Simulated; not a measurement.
# Br2Li2O4H8, a composed functional: a self-consistent calculation at fixed positions

Program: an electronic-structure code (development build), plane waves with its own PAW datasets. The cell is strained, with displaced atoms. It was generated, and needn't be a real material.

## Input

Lengths are in Å, energies in eV and positions fractional. Keys for the starting density, mixing and convergence are left out.

```yaml
crystal:
  lattice:
    - [5.272195, -0.009883, 0.018026]
    - [2.621188, 5.852684, -0.021462]
    - [0.89644, 2.699304, 5.782525]
  atoms:
    - { symbol: Br, position: [0.271396, 0.110527, 0.240835] }
    - { symbol: Br, position: [0.747876, 0.884993, 0.771037] }
    - { symbol: Li, position: [0.315322, 0.369636, 0.492762] }
    - { symbol: Li, position: [0.690643, 0.611104, 0.525255] }
    - { symbol: O, position: [0.963841, 0.721037, 0.309264] }
    - { symbol: O, position: [0.030747, 0.266845, 0.70716] }
    - { symbol: O, position: [0.614732, 0.466628, 0.298556] }
    - { symbol: O, position: [0.390058, 0.535974, 0.7015] }
    - { symbol: H, position: [0.975434, 0.866348, 0.315903] }
    - { symbol: H, position: [0.032497, 0.139764, 0.692177] }
    - { symbol: H, position: [0.814574, 0.372774, 0.305677] }
    - { symbol: H, position: [0.194039, 0.623394, 0.697981] }
    - { symbol: H, position: [0.596723, 0.621581, 0.145386] }
    - { symbol: H, position: [0.413242, 0.380523, 0.86457] }
    - { symbol: H, position: [0.947682, 0.77131, 0.125511] }
    - { symbol: H, position: [0.027702, 0.220299, 0.876729] }
kpoints:
  mp_grid: { grid: [4, 4, 3], shift: [0.0, 0.0, 0.0] }
magnetization:
  spin_polarized: false
scf:
  occupations: { method: fermi_dirac }
  lower_state_search: "off"
hamiltonian:
  pseudopotentials: { kind: paw }
  xc: { exchange: r2scan, correlation: pbesol }
basis:
  ecutwfc: 500
```

## Result

- Free energy: -8426.2877 eV per cell, -526.6430 eV per atom (its zero depends on the PAW datasets)
- Energy extrapolated to zero smearing: -8426.2877 eV per cell
- Valence electrons: 52
- k-points at the start of the run: 26
- Spin: not polarised

Electrons near each atom are the smooth valence density's integral over a sphere (radii in Å: Br 1.40, Li 1.40, O 0.95, H 0.66). The spheres may overlap, only waves up to 11 Å⁻¹ are summed, and the values aren't ionic charges.

| Atom | Electrons |
|---|---|
| Br 1 | 6.14 |
| Br 2 | 6.14 |
| Li 3 | 3.03 |
| Li 4 | 3.23 |
| O 5 | 5.95 |
| O 6 | 6.14 |
| O 7 | 5.99 |
| O 8 | 5.99 |
| H 9 | 1.02 |
| H 10 | 1.39 |
| H 11 | 1.04 |
| H 12 | 1.10 |
| H 13 | 0.89 |
| H 14 | 0.82 |
| H 15 | 0.78 |
| H 16 | 0.96 |

Long-wave Fourier components of the smooth valence density, as its integral over the cell times exp(-iG·r), in electrons:

| h k l | d, Å | Re | Im |
|---|---|---|---|
| 0 0 1 | 5.793 | -9.79 | 0.38 |
| 0 1 0 | 5.319 | -8.65 | -0.07 |
| 0 1 1 | 5.133 | 10.1 | 0.00 |
| 1 0 0 | 4.811 | 1.83 | 0.47 |
| 1 1 0 | 4.553 | -1.31 | -0.24 |
| 1 1 1 | 4.302 | -2.68 | 0.92 |
| 1 0 -1 | 3.784 | -1.45 | -0.37 |
| 1 0 1 | 3.624 | 2.31 | 0.64 |
| 0 1 -1 | 3.292 | 2.53 | -0.23 |
| 0 1 2 | 3.159 | -1.84 | 0.74 |
| 1 1 -1 | 3.130 | -0.74 | -0.81 |
| 1 2 1 | 3.122 | 0.71 | -0.57 |
| 1 -1 -1 | 3.039 | 17.8 | 0.14 |
| 1 -1 0 | 3.031 | 14.3 | -0.52 |

This state isn't known to be the ground state.
